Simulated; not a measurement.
# Hf4CuSi4, PBEsol: a self-consistent calculation at fixed positions

Program: an electronic-structure code (development build), plane waves with its own PAW datasets. The cell is strained, with displaced atoms. It was generated, and needn't be a real material.

## Input

Lengths are in Å, energies in eV and positions fractional. Keys for the starting density, mixing and convergence are left out.

```yaml
crystal:
  lattice:
    - [0.012441, 3.785764, -0.00673]
    - [4.945922, -1.876799, -0.020644]
    - [-1.894812, 1.90118, -8.180872]
  atoms:
    - { symbol: Hf, position: [0.093553, 0.840727, 0.625479] }
    - { symbol: Hf, position: [0.900724, 0.168172, 0.382609] }
    - { symbol: Hf, position: [0.762664, 0.34914, 0.828525] }
    - { symbol: Hf, position: [0.252136, 0.649846, 0.151912] }
    - { symbol: Cu, position: [0.986119, 0.004818, 0.001238] }
    - { symbol: Si, position: [0.386202, 0.383268, 0.611633] }
    - { symbol: Si, position: [0.604853, 0.613813, 0.381215] }
    - { symbol: Si, position: [0.447736, 0.773227, 0.849656] }
    - { symbol: Si, position: [0.531146, 0.220247, 0.14667] }
kpoints:
  mp_grid: { grid: [5, 4, 3], shift: [0.0, 0.5, 0.5] }
magnetization:
  spin_polarized: false
scf:
  occupations: { method: fermi_dirac, width: 0.0928 }
  lower_state_search: "off"
hamiltonian:
  pseudopotentials: { kind: paw }
  xc: pbesol
basis:
  ecutwfc: 420
```

## Result

- Free energy: -71473.9299 eV per cell, -7941.5478 eV per atom (its zero depends on the PAW datasets)
- Energy extrapolated to zero smearing: -71473.8787 eV per cell
- Valence electrons: 139
- k-points at the start of the run: 30
- Spin: not polarised

Electrons near each atom are the smooth valence density's integral over a sphere (radii in Å: Hf 1.40, Cu 1.40, Si 1.40). The spheres may overlap, only waves up to 11 Å⁻¹ are summed, and the values aren't ionic charges.

| Atom | Electrons |
|---|---|
| Hf 1 | 24.04 |
| Hf 2 | 24.03 |
| Hf 3 | 24.05 |
| Hf 4 | 24.01 |
| Cu 5 | 18.89 |
| Si 6 | 3.80 |
| Si 7 | 3.69 |
| Si 8 | 3.74 |
| Si 9 | 3.69 |

Long-wave Fourier components of the smooth valence density, as its integral over the cell times exp(-iG·r), in electrons:

| h k l | d, Å | Re | Im |
|---|---|---|---|
| 0 0 1 | 8.187 | 7.60 | 2.28 |
| 0 1 0 | 4.829 | 11.0 | -1.26 |
| 0 1 -1 | 4.633 | -11.9 | 2.15 |
| 0 0 2 | 4.093 | -0.77 | -2.60 |
| 0 1 1 | 3.806 | -6.22 | 2.46 |
| 0 1 -2 | 3.533 | -29.3 | 1.10 |
| 1 0 0 | 3.510 | 42.6 | 1.58 |
| 1 -1 1 | 3.498 | 39.6 | 2.02 |
| 1 0 1 | 3.400 | -21.6 | 0.89 |
| 1 -1 0 | 3.380 | -16.4 | 3.23 |
| 1 0 -1 | 3.077 | 8.80 | -3.53 |
| 1 -1 2 | 3.076 | 8.41 | 3.81 |
| 1 0 2 | 2.866 | -34.5 | -0.74 |
| 1 -1 -1 | 2.849 | -38.3 | 3.69 |

This state isn't known to be the ground state.
